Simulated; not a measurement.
# O3AlLa, PBE with spin-orbit coupling: a self-consistent calculation at fixed positions

Program: an electronic-structure code (development build), plane waves with its own PAW datasets. The cell matches entry 2206576 of the Crystallography Open Database, at 0.993 times its volume per atom.

## Input

Lengths are in Å, energies in eV and positions fractional. Keys for the starting density, mixing and convergence are left out.

```yaml
crystal:
  lattice:
    - [3.782526, 0.0, 0.0]
    - [0.0, 3.782526, 0.0]
    - [0.0, 0.0, 3.782526]
  atoms:
    - { symbol: O, position: [0.5, 0.0, 0.0] }
    - { symbol: O, position: [0.0, 0.5, 0.0] }
    - { symbol: O, position: [0.0, 0.0, 0.5] }
    - { symbol: Al, position: [0.0, 0.0, 0.0] }
    - { symbol: La, position: [0.5, 0.5, 0.5] }
kpoints:
  mp_grid: { grid: [5, 5, 5], shift: [0.0, 0.0, 0.0] }
magnetization:
  noncollinear: true
  spin_orbit: true
scf:
  occupations: { method: fermi_dirac, width: 0.0373 }
hamiltonian:
  pseudopotentials: { kind: paw_fr }
  xc: pbe
basis:
  ecutwfc: 420
```

## Result

- Free energy: -8504.1299 eV per cell, -1700.8260 eV per atom (its zero depends on the PAW datasets)
- Energy extrapolated to zero smearing: -8504.1299 eV per cell
- Valence electrons: 32
- k-points at the start of the run: 10
- Spin: spinor wavefunctions, with every site's spin moment under 0.01 μB

Electrons near each atom are the smooth valence density's integral over a sphere (radii in Å: O 0.95, Al 1.40, La 1.40). The spheres may overlap, only waves up to 11 Å⁻¹ are summed, and the values aren't ionic charges.

| Atom | Electrons |
|---|---|
| O 1 | 5.81 |
| O 2 | 5.81 |
| O 3 | 5.81 |
| Al 4 | 4.10 |
| La 5 | 8.18 |

Long-wave Fourier components of the smooth valence density, as its integral over the cell times exp(-iG·r), in electrons:

| h k l | d, Å | Re | Im |
|---|---|---|---|
| 0 0 1 | 3.783 | 0.49 | 0.00 |
| 0 1 0 | 3.783 | 0.49 | 0.00 |
| 1 0 0 | 3.783 | 0.49 | 0.00 |
| 0 1 1 | 2.675 | -0.69 | 0.00 |
| 0 1 -1 | 2.675 | -0.69 | 0.00 |
| 1 0 1 | 2.675 | -0.69 | 0.00 |
| 1 0 -1 | 2.675 | -0.69 | 0.00 |
| 1 1 0 | 2.675 | -0.69 | 0.00 |
| 1 -1 0 | 2.675 | -0.69 | 0.00 |
| 1 1 1 | 2.184 | -12.3 | 0.00 |
| 1 1 -1 | 2.184 | -12.3 | 0.00 |
| 1 -1 1 | 2.184 | -12.3 | 0.00 |
| 1 -1 -1 | 2.184 | -12.3 | 0.00 |
| 0 0 2 | 1.891 | 9.42 | 0.00 |

This state isn't known to be the ground state.
